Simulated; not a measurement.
# Cl2Rb4O8, a composed functional: a self-consistent calculation at fixed positions

Program: an electronic-structure code (development build), plane waves with its own PAW datasets. The cell is a known structure type with other elements put in, then strained and with its atoms displaced. It was generated, and needn't be a real material.

## Input

Lengths are in Å, energies in eV and positions fractional. Keys for the starting density, mixing and convergence are left out.

```yaml
crystal:
  lattice:
    - [0.032424, 6.302182, 0.073527]
    - [6.50066, -3.117851, 0.032014]
    - [3.373806, -0.065536, -7.060079]
  atoms:
    - { symbol: Cl, position: [0.205394, 0.344863, 0.767055] }
    - { symbol: Cl, position: [0.821499, 0.64348, 0.235558] }
    - { symbol: Rb, position: [0.538325, 0.056926, 0.766009] }
    - { symbol: Rb, position: [0.514251, 0.946376, 0.235056] }
    - { symbol: O, position: [0.301348, 0.647389, 0.641162] }
    - { symbol: O, position: [0.676521, 0.330375, 0.370163] }
    - { symbol: O, position: [0.115396, 0.207274, 0.63828] }
    - { symbol: O, position: [0.930294, 0.817209, 0.352971] }
    - { symbol: Rb, position: [0.822646, 0.690128, 0.729964] }
    - { symbol: Rb, position: [0.133952, 0.302635, 0.265052] }
    - { symbol: O, position: [0.370754, 0.278205, 0.951011] }
    - { symbol: O, position: [0.118571, 0.71119, 0.060991] }
    - { symbol: O, position: [0.599359, 0.722001, 0.076062] }
    - { symbol: O, position: [0.883019, 0.275594, 0.917924] }
kpoints:
  mp_grid: { grid: [3, 3, 3], shift: [0.5, 0.0, 0.0] }
magnetization:
  spin_polarized: false
scf:
  occupations: { method: fermi_dirac }
  lower_state_search: "off"
hamiltonian:
  pseudopotentials: { kind: paw }
  xc: { exchange: slater, correlation: none }
basis:
  ecutwfc: 420
```

## Result

- Free energy: -18633.8467 eV per cell, -1330.9890 eV per atom (its zero depends on the PAW datasets)
- Energy extrapolated to zero smearing: -18633.6954 eV per cell
- Valence electrons: 98
- k-points at the start of the run: 14
- Spin: not polarised

Electrons near each atom are the smooth valence density's integral over a sphere (radii in Å: Cl 1.28, Rb 1.40, O 0.95). The spheres may overlap, only waves up to 11 Å⁻¹ are summed, and the values aren't ionic charges.

| Atom | Electrons |
|---|---|
| Cl 1 | 6.83 |
| Cl 2 | 6.32 |
| Rb 3 | 7.45 |
| Rb 4 | 7.45 |
| O 5 | 5.39 |
| O 6 | 5.38 |
| O 7 | 5.58 |
| O 8 | 5.46 |
| Rb 9 | 7.42 |
| Rb 10 | 7.43 |
| O 11 | 5.41 |
| O 12 | 5.29 |
| O 13 | 5.35 |
| O 14 | 5.31 |

Long-wave Fourier components of the smooth valence density, as its integral over the cell times exp(-iG·r), in electrons:

| h k l | d, Å | Re | Im |
|---|---|---|---|
| 0 0 1 | 7.094 | 7.42 | -0.28 |
| 0 1 1 | 5.935 | 9.61 | -0.61 |
| 0 1 0 | 5.909 | -4.77 | -1.21 |
| 1 0 0 | 5.605 | 2.79 | 0.58 |
| 1 -1 0 | 5.516 | 2.68 | 2.90 |
| 1 -1 -1 | 4.901 | 3.54 | 0.67 |
| 1 0 1 | 4.840 | 4.64 | -1.53 |
| 1 0 -1 | 4.058 | -13.0 | 0.44 |
| 1 -1 1 | 3.958 | -8.92 | 1.97 |
| 0 1 2 | 3.838 | 13.8 | 0.96 |
| 0 1 -1 | 3.817 | -10.1 | 1.54 |
| 1 1 1 | 3.562 | -7.60 | -0.93 |
| 0 0 2 | 3.547 | -17.7 | -0.46 |
| 1 -2 -1 | 3.539 | -6.59 | 3.47 |

This state isn't known to be the ground state.
